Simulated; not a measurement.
# Ti2P2S2, r2SCAN with spin-orbit coupling: a self-consistent calculation at fixed positions

Program: an electronic-structure code (development build), plane waves with its own PAW datasets. The cell is a known structure type with other elements put in, then strained and with its atoms displaced. It was generated, and needn't be a real material.

## Input

Lengths are in Å, energies in eV and positions fractional. Keys for the starting density, mixing and convergence are left out.

```yaml
crystal:
  lattice:
    - [0.002311, 0.024068, 4.724459]
    - [3.417038, 0.0379, 0.001681]
    - [1.772845, 5.804337, -2.331132]
  atoms:
    - { symbol: Ti, position: [0.664985, 0.868813, 0.294003], spin: 1, spin_axis: [0.27269, 0.89279, -0.35856] }
    - { symbol: Ti, position: [0.37186, 0.140647, 0.741396], spin: 1, spin_axis: [0.27269, 0.89279, -0.35856] }
    - { symbol: P, position: [0.248868, 0.448097, 0.011462] }
    - { symbol: P, position: [0.73026, 0.509794, 0.994218] }
    - { symbol: S, position: [0.203109, 0.787411, 0.364828] }
    - { symbol: S, position: [0.736386, 0.20469, 0.580967] }
kpoints:
  mp_grid: { grid: [4, 6, 3], shift: [0.0, 0.0, 0.5] }
magnetization:
  noncollinear: true
  spin_orbit: true
scf:
  occupations: { method: fermi_dirac }
hamiltonian:
  pseudopotentials: { kind: paw_fr }
  xc: r2scan
basis:
  ecutwfc: 500
```

## Result

- Free energy: -8341.6869 eV per cell, -1390.2812 eV per atom (its zero depends on the PAW datasets)
- Energy extrapolated to zero smearing: -8341.6602 eV per cell
- Valence electrons: 46
- k-points at the start of the run: 72
- Spin: spinor wavefunctions, with every site's spin moment under 0.01 μB

Electrons near each atom are the smooth valence density's integral over a sphere (radii in Å: Ti 1.40, P 1.39, S 1.32). The spheres may overlap, only waves up to 11 Å⁻¹ are summed, and the values aren't ionic charges.

| Atom | Electrons |
|---|---|
| Ti 1 | 11.16 |
| Ti 2 | 11.05 |
| P 3 | 4.70 |
| P 4 | 4.77 |
| S 5 | 5.47 |
| S 6 | 5.58 |

Long-wave Fourier components of the smooth valence density, as its integral over the cell times exp(-iG·r), in electrons:

| h k l | d, Å | Re | Im |
|---|---|---|---|
| 0 0 1 | 5.796 | -3.15 | -1.02 |
| 1 0 0 | 4.391 | -10.7 | 1.45 |
| 1 0 -1 | 4.359 | -8.20 | 0.15 |
| 0 1 1 | 3.297 | 8.09 | -1.43 |
| 0 1 0 | 3.257 | 7.66 | -0.85 |
| 1 0 1 | 3.006 | 8.54 | -4.28 |
| 1 0 -2 | 2.976 | 7.03 | 2.04 |
| 0 0 2 | 2.898 | -8.82 | 3.28 |
| 1 1 0 | 2.769 | -9.37 | 2.94 |
| 1 -1 -1 | 2.767 | -8.56 | -0.41 |
| 0 1 2 | 2.588 | -16.2 | 1.30 |
| 0 1 -1 | 2.531 | -15.6 | -0.75 |
| 1 1 1 | 2.523 | -0.39 | -1.96 |
| 1 -1 -2 | 2.509 | -0.03 | 0.51 |

This state isn't known to be the ground state.
